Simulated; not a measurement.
# O3AlCrCl, PBE: a self-consistent calculation at fixed positions

Program: an electronic-structure code (development build), plane waves with its own PAW datasets. The cell is a crystal's, with a point defect. It was generated, and needn't be a real material.

## Input

Lengths are in Å, energies in eV and positions fractional. Keys for the starting density, mixing and convergence are left out.

```yaml
crystal:
  lattice:
    - [4.058048, 0.095393, -0.012221]
    - [0.095393, 4.124085, 0.021878]
    - [-0.012221, 0.021878, 4.156142]
  atoms:
    - { symbol: O, position: [0.485682, 0.502875, 0.010725] }
    - { symbol: O, position: [0.001532, 0.501916, 0.507394] }
    - { symbol: O, position: [0.486533, 0.008036, 0.499392] }
    - { symbol: Al, position: [0.991417, 0.008682, 0.994256] }
    - { symbol: Cr, position: [0.496283, 0.480532, 0.489482] }
    - { symbol: Cl, position: [0.886764, 0.00342, 0.49556] }
kpoints:
  mp_grid: { grid: [5, 5, 4], shift: [0.0, 0.0, 0.5] }
magnetization:
  spin_polarized: false
scf:
  occupations: { method: fermi_dirac }
  lower_state_search: "off"
hamiltonian:
  pseudopotentials: { kind: paw }
  xc: pbe
basis:
  ecutwfc: 420
```

## Result

- Free energy: -6688.2011 eV per cell, -1114.7002 eV per atom (its zero depends on the PAW datasets)
- Energy extrapolated to zero smearing: -6688.1095 eV per cell
- Valence electrons: 42
- k-points at the start of the run: 50
- Spin: not polarised

Electrons near each atom are the smooth valence density's integral over a sphere (radii in Å: O 0.95, Al 1.40, Cr 1.40, Cl 1.28). The spheres may overlap, only waves up to 11 Å⁻¹ are summed, and the values aren't ionic charges.

| Atom | Electrons |
|---|---|
| O 1 | 5.51 |
| O 2 | 5.61 |
| O 3 | 5.81 |
| Al 4 | 2.21 |
| Cr 5 | 13.80 |
| Cl 6 | 7.18 |

Long-wave Fourier components of the smooth valence density, as its integral over the cell times exp(-iG·r), in electrons:

| h k l | d, Å | Re | Im |
|---|---|---|---|
| 0 0 1 | 4.156 | -19.6 | -0.96 |
| 0 1 0 | 4.120 | -10.4 | -1.62 |
| 1 0 0 | 4.055 | -11.3 | 1.85 |
| 1 1 0 | 2.960 | 7.79 | 3.72 |
| 0 1 1 | 2.942 | 1.75 | 2.07 |
| 1 0 -1 | 2.911 | 2.52 | -2.84 |
| 0 1 -1 | 2.910 | 1.91 | 0.83 |
| 1 0 1 | 2.893 | 2.54 | -0.69 |
| 1 -1 0 | 2.825 | 7.32 | 1.08 |
| 1 1 1 | 2.414 | 1.64 | -3.25 |
| 1 1 -1 | 2.407 | 1.38 | -1.26 |
| 1 -1 -1 | 2.349 | 1.48 | 1.23 |
| 1 -1 1 | 2.324 | 1.47 | -0.67 |
| 0 0 2 | 2.078 | 17.4 | 0.29 |

This state isn't known to be the ground state.
